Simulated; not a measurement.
# Sr2Ag2As2, r2SCAN: a self-consistent calculation at fixed positions

Program: an electronic-structure code (development build), plane waves with its own PAW datasets. The cell is a slab in vacuum. It was generated, and needn't be a real material.

## Input

Lengths are in Å, energies in eV and positions fractional. Keys for the starting density, mixing and convergence are left out.

```yaml
crystal:
  lattice:
    - [4.645732, 0.0, 0.0]
    - [-0.315278, 8.31924, 0.0]
    - [0.0, 0.0, 16.183105]
  atoms:
    - { symbol: Sr, position: [0.631158, 0.0321, 0.120644] }
    - { symbol: Sr, position: [0.785263, 0.514793, 0.132644] }
    - { symbol: Ag, position: [0.253941, 0.757146, 0.205651] }
    - { symbol: Ag, position: [0.18766, 0.285052, 0.035201] }
    - { symbol: As, position: [0.200797, 0.274993, 0.203347] }
    - { symbol: As, position: [0.29393, 0.718432, 0.04862] }
kpoints:
  mp_grid: { grid: [4, 2, 1], shift: [0.5, 0.5, 0.0] }
magnetization:
  spin_polarized: false
scf:
  occupations: { method: cold, width: 0.0504 }
  lower_state_search: "off"
hamiltonian:
  pseudopotentials: { kind: paw }
  xc: r2scan
basis:
  ecutwfc: 500
```

## Result

- Free energy: -32046.8631 eV per cell, -5341.1439 eV per atom (its zero depends on the PAW datasets)
- Energy extrapolated to zero smearing: -32046.8631 eV per cell
- Valence electrons: 88
- k-points at the start of the run: 4
- Spin: not polarised

Electrons near each atom are the smooth valence density's integral over a sphere (radii in Å: Sr 1.40, Ag 1.40, As 1.40). The spheres may overlap, only waves up to 11 Å⁻¹ are summed, and the values aren't ionic charges.

| Atom | Electrons |
|---|---|
| Sr 1 | 7.96 |
| Sr 2 | 8.02 |
| Ag 3 | 18.01 |
| Ag 4 | 17.95 |
| As 5 | 13.87 |
| As 6 | 13.90 |

Long-wave Fourier components of the smooth valence density, as its integral over the cell times exp(-iG·r), in electrons:

| h k l | d, Å | Re | Im |
|---|---|---|---|
| 0 0 1 | 16.183 | 55.2 | -54.4 |
| 0 1 0 | 8.319 | -8.31 | -0.61 |
| 0 0 2 | 8.092 | 0.43 | -50.4 |
| 0 1 1 | 7.399 | -3.24 | 0.25 |
| 0 1 -1 | 7.399 | -9.75 | -6.89 |
| 0 1 2 | 5.800 | -2.02 | -3.15 |
| 0 1 -2 | 5.800 | -4.50 | -11.2 |
| 0 0 3 | 5.394 | -12.3 | -11.4 |
| 1 0 0 | 4.642 | 3.00 | -43.1 |
| 0 1 3 | 4.526 | -4.98 | -3.92 |
| 0 1 -3 | 4.526 | 0.88 | -8.62 |
| 1 0 1 | 4.462 | -23.7 | -27.0 |
| 1 0 -1 | 4.462 | 26.4 | -23.9 |
| 0 2 0 | 4.160 | -39.5 | 3.27 |

This state isn't known to be the ground state.
